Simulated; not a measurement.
# AuCrS2, PBE: a self-consistent calculation at fixed positions

Program: an electronic-structure code (development build), plane waves with its own PAW datasets. The cell matches entry 1510099 of the Crystallography Open Database, at 1.032 times its volume per atom.

## Input

Lengths are in Å, energies in eV and positions fractional. Keys for the starting density, mixing and convergence are left out.

```yaml
crystal:
  lattice:
    - [1.75927, 3.047145, 0.0]
    - [-1.75927, 3.047145, 0.0]
    - [-1.75927, 1.015712, 7.228784]
  atoms:
    - { symbol: Au, position: [0.8327, 0.3346, 0.4982] }
    - { symbol: Cr, position: [0.3333, 0.3334, 0.9999] }
    - { symbol: S, position: [0.9403, 0.1194, 0.821] }
    - { symbol: S, position: [0.7253, 0.5494, 0.176] }
kpoints:
  mp_grid: { grid: [6, 6, 3], shift: [0.0, 0.0, 0.5] }
magnetization:
  spin_polarized: false
scf:
  occupations: { method: fermi_dirac }
  lower_state_search: "off"
hamiltonian:
  pseudopotentials: { kind: paw }
  xc: pbe
basis:
  ecutwfc: 420
```

## Result

- Free energy: -18332.2285 eV per cell, -4583.0571 eV per atom (its zero depends on the PAW datasets)
- Energy extrapolated to zero smearing: -18332.1258 eV per cell
- Valence electrons: 45
- k-points at the start of the run: 34
- Spin: not polarised

Electrons near each atom are the smooth valence density's integral over a sphere (radii in Å: Au 1.40, Cr 1.40, S 1.32). The spheres may overlap, only waves up to 11 Å⁻¹ are summed, and the values aren't ionic charges.

| Atom | Electrons |
|---|---|
| Au 1 | 17.84 |
| Cr 2 | 13.47 |
| S 3 | 5.47 |
| S 4 | 5.49 |

Long-wave Fourier components of the smooth valence density, as its integral over the cell times exp(-iG·r), in electrons:

| h k l | d, Å | Re | Im |
|---|---|---|---|
| 0 0 1 | 7.229 | 0.07 | -0.14 |
| 0 0 2 | 3.614 | 19.7 | 0.24 |
| 1 0 0 | 3.018 | 3.14 | 5.56 |
| 1 1 0 | 3.018 | 3.14 | -5.56 |
| 0 1 1 | 3.018 | 3.15 | 5.56 |
| 0 1 0 | 2.933 | -10.9 | -18.8 |
| 1 0 -1 | 2.933 | -10.9 | -18.8 |
| 1 1 1 | 2.933 | -10.9 | 18.8 |
| 1 0 1 | 2.656 | -7.51 | -13.2 |
| 1 1 -1 | 2.656 | -7.51 | 13.2 |
| 0 1 2 | 2.656 | -7.52 | -13.2 |
| 0 1 -1 | 2.493 | -0.80 | -1.63 |
| 1 1 2 | 2.493 | -0.80 | 1.63 |
| 1 0 -2 | 2.493 | -0.80 | -1.63 |

This state isn't known to be the ground state.
